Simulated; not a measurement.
# H8Cl2N4Zn, PBE: a self-consistent calculation at fixed positions

Program: an electronic-structure code (development build), plane waves with its own PAW datasets. The cell is disordered. It was generated, and needn't be a real material.

## Input

Lengths are in Å, energies in eV and positions fractional. Keys for the starting density, mixing and convergence are left out.

```yaml
crystal:
  lattice:
    - [5.047372, 0.195394, 0.354497]
    - [0.418445, 4.81166, -0.326325]
    - [0.851243, -0.002677, 6.132817]
  atoms:
    - { symbol: H, position: [0.722625, 0.008126, 0.725877] }
    - { symbol: H, position: [0.716309, 0.291148, 0.084825] }
    - { symbol: H, position: [0.64567, 0.258604, 0.585686] }
    - { symbol: H, position: [0.118217, 0.751284, 0.99395] }
    - { symbol: Cl, position: [0.752877, 0.646165, 0.424542] }
    - { symbol: Cl, position: [0.338142, 0.55256, 0.227865] }
    - { symbol: "N", position: [0.123962, 0.622811, 0.633996] }
    - { symbol: "N", position: [0.452274, 0.760691, 0.792372] }
    - { symbol: "N", position: [0.563552, 0.952708, 0.094689] }
    - { symbol: "N", position: [0.036838, 0.30097, 0.868391] }
    - { symbol: H, position: [0.414545, 0.971395, 0.435158] }
    - { symbol: H, position: [0.152159, 0.012162, 0.630558] }
    - { symbol: H, position: [0.907559, 0.949234, 0.899443] }
    - { symbol: H, position: [0.370421, 0.235282, 0.961989] }
    - { symbol: Zn, position: [0.031499, 0.100295, 0.283803] }
kpoints:
  mp_grid: { grid: [4, 4, 3], shift: [0.5, 0.0, 0.5] }
magnetization:
  spin_polarized: false
scf:
  occupations: { method: fermi_dirac }
  lower_state_search: "off"
hamiltonian:
  pseudopotentials: { kind: paw }
  xc: pbe
basis:
  ecutwfc: 420
```

## Result

- Free energy: -7112.7741 eV per cell, -474.1849 eV per atom (its zero depends on the PAW datasets)
- Energy extrapolated to zero smearing: -7112.6459 eV per cell
- Valence electrons: 54
- k-points at the start of the run: 24
- Spin: not polarised

Electrons near each atom are the smooth valence density's integral over a sphere (radii in Å: H 0.66, Cl 1.28, N 1.02, Zn 1.40). The spheres may overlap, only waves up to 11 Å⁻¹ are summed, and the values aren't ionic charges.

| Atom | Electrons |
|---|---|
| H 1 | 0.44 |
| H 2 | 0.44 |
| H 3 | 0.46 |
| H 4 | 0.44 |
| Cl 5 | 6.06 |
| Cl 6 | 6.08 |
| N 7 | 4.14 |
| N 8 | 4.15 |
| N 9 | 4.24 |
| N 10 | 4.22 |
| H 11 | 0.45 |
| H 12 | 0.44 |
| H 13 | 0.44 |
| H 14 | 0.41 |
| Zn 15 | 10.71 |

Long-wave Fourier components of the smooth valence density, as its integral over the cell times exp(-iG·r), in electrons:

| h k l | d, Å | Re | Im |
|---|---|---|---|
| 0 0 1 | 6.038 | -0.81 | -8.49 |
| 1 0 0 | 4.910 | 6.08 | -4.25 |
| 0 1 0 | 4.790 | 2.80 | 3.00 |
| 1 0 1 | 4.287 | -4.07 | -5.04 |
| 0 1 -1 | 3.913 | 8.04 | 1.23 |
| 1 1 0 | 3.685 | 2.41 | -7.89 |
| 0 1 1 | 3.610 | -0.96 | -8.96 |
| 1 0 -1 | 3.462 | -4.70 | 1.28 |
| 1 1 1 | 3.292 | -4.14 | -5.23 |
| 1 -1 0 | 3.219 | 3.35 | 12.2 |
| 1 -1 1 | 3.105 | -2.27 | -4.86 |
| 0 0 2 | 3.019 | -9.56 | 3.46 |
| 1 1 -1 | 3.017 | 1.31 | 5.41 |
| 1 0 2 | 2.860 | -6.69 | 12.5 |

This state isn't known to be the ground state.
